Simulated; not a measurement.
# N2, PBE: a self-consistent calculation at fixed positions

Program: an electronic-structure code (development build), plane waves with its own PAW datasets. The system is an isolated atom, molecule or cluster in a periodic box.

## Input

Lengths are in Å, energies in eV and positions fractional. Keys for the starting density, mixing and convergence are left out.

```yaml
crystal:
  lattice:
    - [5.620254, 0.0, 0.0]
    - [0.0, 9.57515, 0.0]
    - [0.0, 0.0, 9.393647]
  atoms:
    - { symbol: "N", position: [0.596509, 0.885552, 0.510459] }
    - { symbol: "N", position: [0.582461, 0.763, 0.422416] }
kpoints:
  mp_grid: { grid: [1, 1, 1], shift: [0.0, 0.0, 0.0] }
magnetization:
  spin_polarized: false
scf:
  occupations: { method: fermi_dirac }
  lower_state_search: "off"
hamiltonian:
  pseudopotentials: { kind: paw }
  xc: pbe
basis:
  ecutwfc: 420
```

## Result

- Free energy: -764.1600 eV per cell, -382.0800 eV per atom (its zero depends on the PAW datasets)
- Energy extrapolated to zero smearing: -764.1600 eV per cell
- Valence electrons: 10
- k-points at the start of the run: 1
- Spin: not polarised

Electrons near each atom are the smooth valence density's integral over a sphere (radii in Å: N 1.02). The spheres may overlap, only waves up to 11 Å⁻¹ are summed, and the values aren't ionic charges.

| Atom | Electrons |
|---|---|
| N 1 | 4.52 |
| N 2 | 4.52 |

Long-wave Fourier components of the smooth valence density, as its integral over the cell times exp(-iG·r), in electrons:

| h k l | d, Å | Re | Im |
|---|---|---|---|
| 0 1 0 | 9.575 | 3.96 | 7.87 |
| 0 0 1 | 9.394 | -8.94 | -1.91 |
| 0 1 1 | 6.706 | -1.80 | -6.89 |
| 0 1 -1 | 6.706 | -5.65 | -7.02 |
| 1 0 0 | 5.620 | -7.36 | 4.64 |
| 1 1 0 | 4.847 | -6.46 | -3.89 |
| 1 -1 0 | 4.847 | 0.75 | 7.79 |
| 1 0 1 | 4.823 | 7.39 | -2.71 |
| 1 0 -1 | 4.823 | 5.78 | -5.64 |
| 0 2 0 | 4.788 | -3.51 | 4.74 |
| 0 0 2 | 4.697 | 6.35 | 2.85 |
| 1 1 1 | 4.307 | 4.38 | 4.10 |
| 1 1 -1 | 4.307 | 7.41 | 2.55 |
| 1 -1 1 | 4.307 | 0.91 | -7.87 |

This state isn't known to be the ground state.
